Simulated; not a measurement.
# Cu2O6C2H4, a composed functional: a self-consistent calculation at fixed positions

Program: an electronic-structure code (development build), plane waves with its own PAW datasets. The cell is a slab in vacuum. It was generated, and needn't be a real material.

## Input

Lengths are in Å, energies in eV and positions fractional. Keys for the starting density, mixing and convergence are left out.

```yaml
crystal:
  lattice:
    - [6.191359, 0.0, 0.0]
    - [0.094423, -8.324859, 0.0]
    - [0.0, 0.0, 19.28283668]
  atoms:
    - { symbol: Cu, position: [0.495297, 0.613523, 0.50258356], spin: 1.0 }
    - { symbol: Cu, position: [0.97992, 0.615397, 0.50033211], spin: 1.0 }
    - { symbol: O, position: [0.738646, 0.567763, 0.44262952] }
    - { symbol: O, position: [0.223278, 0.653144, 0.55919349] }
    - { symbol: O, position: [0.427446, 0.802809, 0.45031435] }
    - { symbol: O, position: [0.896694, 0.412788, 0.54502462] }
    - { symbol: O, position: [0.542548, 0.414507, 0.5410531] }
    - { symbol: O, position: [0.063, 0.803235, 0.45310579] }
    - { symbol: C, position: [0.257919, 0.859112, 0.44080651] }
    - { symbol: C, position: [0.726455, 0.352506, 0.55825783] }
    - { symbol: H, position: [0.22993, 0.206322, 0.55427366] }
    - { symbol: H, position: [0.745311, 0.023701, 0.44510525] }
    - { symbol: H, position: [0.716774, 0.870165, 0.55373538] }
    - { symbol: H, position: [0.253978, 0.347597, 0.44713644] }
kpoints:
  mp_grid: { grid: [3, 2, 1], shift: [0.0, 0.0, 0.0] }
magnetization:
  spin_polarized: true
scf:
  occupations: { method: fermi_dirac }
hamiltonian:
  pseudopotentials: { kind: paw }
  xc: { exchange: rpbe, correlation: pbe }
efield:
  axis: 3
  dipole_correction: true
basis:
  ecutwfc: 420
```

## Result

- Free energy: -17224.3070 eV per cell, -1230.3076 eV per atom (its zero depends on the PAW datasets)
- Energy extrapolated to zero smearing: -17224.2535 eV per cell
- Valence electrons: 86
- k-points at the start of the run: 4
- Spin: collinear
- Total spin moment of the cell: about 1.2 μB

Electrons near each atom are the smooth valence density's integral over a sphere (radii in Å: Cu 1.40, O 0.95, C 1.06, H 0.66). The spheres may overlap, only waves up to 11 Å⁻¹ are summed, and the values aren't ionic charges. The spin moments are the program's own, from other spheres that don't overlap.

| Atom | Electrons | Spin moment, μB |
|---|---|---|
| Cu 1 | 19.09 | 0.18 |
| Cu 2 | 19.09 | 0.22 |
| O 3 | 5.45 | 0.41 |
| O 4 | 5.42 | 0.49 |
| O 5 | 6.07 | 0.00 |
| O 6 | 5.99 | 0.00 |
| O 7 | 5.89 | 0.00 |
| O 8 | 5.82 | 0.00 |
| C 9 | 5.41 | -0.02 |
| C 10 | 5.33 | -0.02 |
| H 11 | 0.45 | -0.73 |
| H 12 | 0.45 | -0.76 |
| H 13 | 0.45 | 0.73 |
| H 14 | 0.46 | 0.72 |

Long-wave Fourier components of the smooth valence density, as its integral over the cell times exp(-iG·r), in electrons:

| h k l | d, Å | Re | Im |
|---|---|---|---|
| 0 0 1 | 19.283 | -82.6 | 0.02 |
| 0 0 2 | 9.641 | 73.2 | -0.10 |
| 0 1 0 | 8.325 | -40.6 | 34.8 |
| 0 1 1 | 7.643 | 45.1 | -38.5 |
| 0 1 -1 | 7.643 | 34.1 | -29.0 |
| 0 0 3 | 6.428 | -59.7 | 0.32 |
| 0 1 2 | 6.301 | -47.0 | 39.8 |
| 0 1 -2 | 6.301 | -26.7 | 22.3 |
| 1 0 0 | 6.191 | -1.10 | 1.96 |
| 1 0 1 | 5.895 | 0.22 | -1.99 |
| 1 0 -1 | 5.895 | 1.90 | -2.01 |
| 1 0 2 | 5.209 | 0.66 | 2.15 |
| 1 0 -2 | 5.209 | -2.57 | 2.06 |
| 0 1 3 | 5.088 | 46.0 | -38.7 |

This state isn't known to be the ground state.
